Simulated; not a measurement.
# F6NaMnCs2, a composed functional: a self-consistent calculation at fixed positions

Program: an electronic-structure code (development build), plane waves with its own PAW datasets. The cell is disordered. It was generated, and needn't be a real material.

## Input

Lengths are in Å, energies in eV and positions fractional. Keys for the starting density, mixing and convergence are left out.

```yaml
crystal:
  lattice:
    - [5.290288, 0.627371, 1.02486]
    - [-0.81157, 5.316952, 0.73891]
    - [0.231516, 1.692712, 6.456873]
  atoms:
    - { symbol: F, position: [0.768816, 0.586956, 0.60377] }
    - { symbol: F, position: [0.879978, 0.762222, 0.342987] }
    - { symbol: F, position: [0.620189, 0.67744, 0.2945] }
    - { symbol: F, position: [0.642788, 0.289969, 0.771124] }
    - { symbol: F, position: [0.064582, 0.529224, 0.575929] }
    - { symbol: F, position: [0.560245, 0.61647, 0.094735] }
    - { symbol: Na, position: [0.146441, 0.525134, 0.2304] }
    - { symbol: Mn, position: [0.162051, 0.098324, 0.112148] }
    - { symbol: Cs, position: [0.959811, 0.895952, 0.78722] }
    - { symbol: Cs, position: [0.588959, 0.135644, 0.366087] }
kpoints:
  mp_grid: { grid: [4, 4, 3], shift: [0.5, 0.5, 0.5] }
magnetization:
  spin_polarized: false
scf:
  occupations: { method: gaussian, width: 0.067 }
  lower_state_search: "off"
hamiltonian:
  pseudopotentials: { kind: paw }
  xc: { exchange: { b88: 0.24, rpw86: 0.76 }, correlation: pbe }
basis:
  ecutwfc: 420
```

## Result

- Free energy: -21713.7919 eV per cell, -2171.3792 eV per atom (its zero depends on the PAW datasets)
- Energy extrapolated to zero smearing: -21713.7574 eV per cell
- Valence electrons: 84
- k-points at the start of the run: 24
- Spin: not polarised

Electrons near each atom are the smooth valence density's integral over a sphere (radii in Å: F 0.96, Na 1.40, Mn 1.40, Cs 1.40). The spheres may overlap, only waves up to 11 Å⁻¹ are summed, and the values aren't ionic charges.

| Atom | Electrons |
|---|---|
| F 1 | 6.74 |
| F 2 | 6.77 |
| F 3 | 6.72 |
| F 4 | 6.63 |
| F 5 | 6.70 |
| F 6 | 6.72 |
| Na 7 | 8.56 |
| Mn 8 | 14.00 |
| Cs 9 | 6.73 |
| Cs 10 | 6.76 |

Long-wave Fourier components of the smooth valence density, as its integral over the cell times exp(-iG·r), in electrons:

| h k l | d, Å | Re | Im |
|---|---|---|---|
| 0 0 1 | 5.967 | -1.84 | -17.1 |
| 1 0 0 | 5.227 | 8.94 | 7.36 |
| 0 1 0 | 5.003 | -9.36 | 7.56 |
| 0 1 1 | 4.878 | 18.5 | -8.24 |
| 1 0 1 | 4.587 | -13.2 | -11.3 |
| 1 -1 0 | 3.831 | 14.0 | -11.1 |
| 1 1 1 | 3.783 | 5.69 | -3.46 |
| 1 0 -1 | 3.495 | 6.63 | -13.2 |
| 1 1 0 | 3.431 | -7.90 | -3.34 |
| 1 -1 -1 | 3.383 | 4.17 | 15.1 |
| 0 1 -1 | 3.261 | 2.87 | -7.13 |
| 0 1 2 | 3.158 | -1.03 | 6.16 |
| 1 -1 1 | 3.085 | 21.9 | -9.05 |
| 1 1 2 | 3.002 | -23.8 | -6.59 |

This state isn't known to be the ground state.
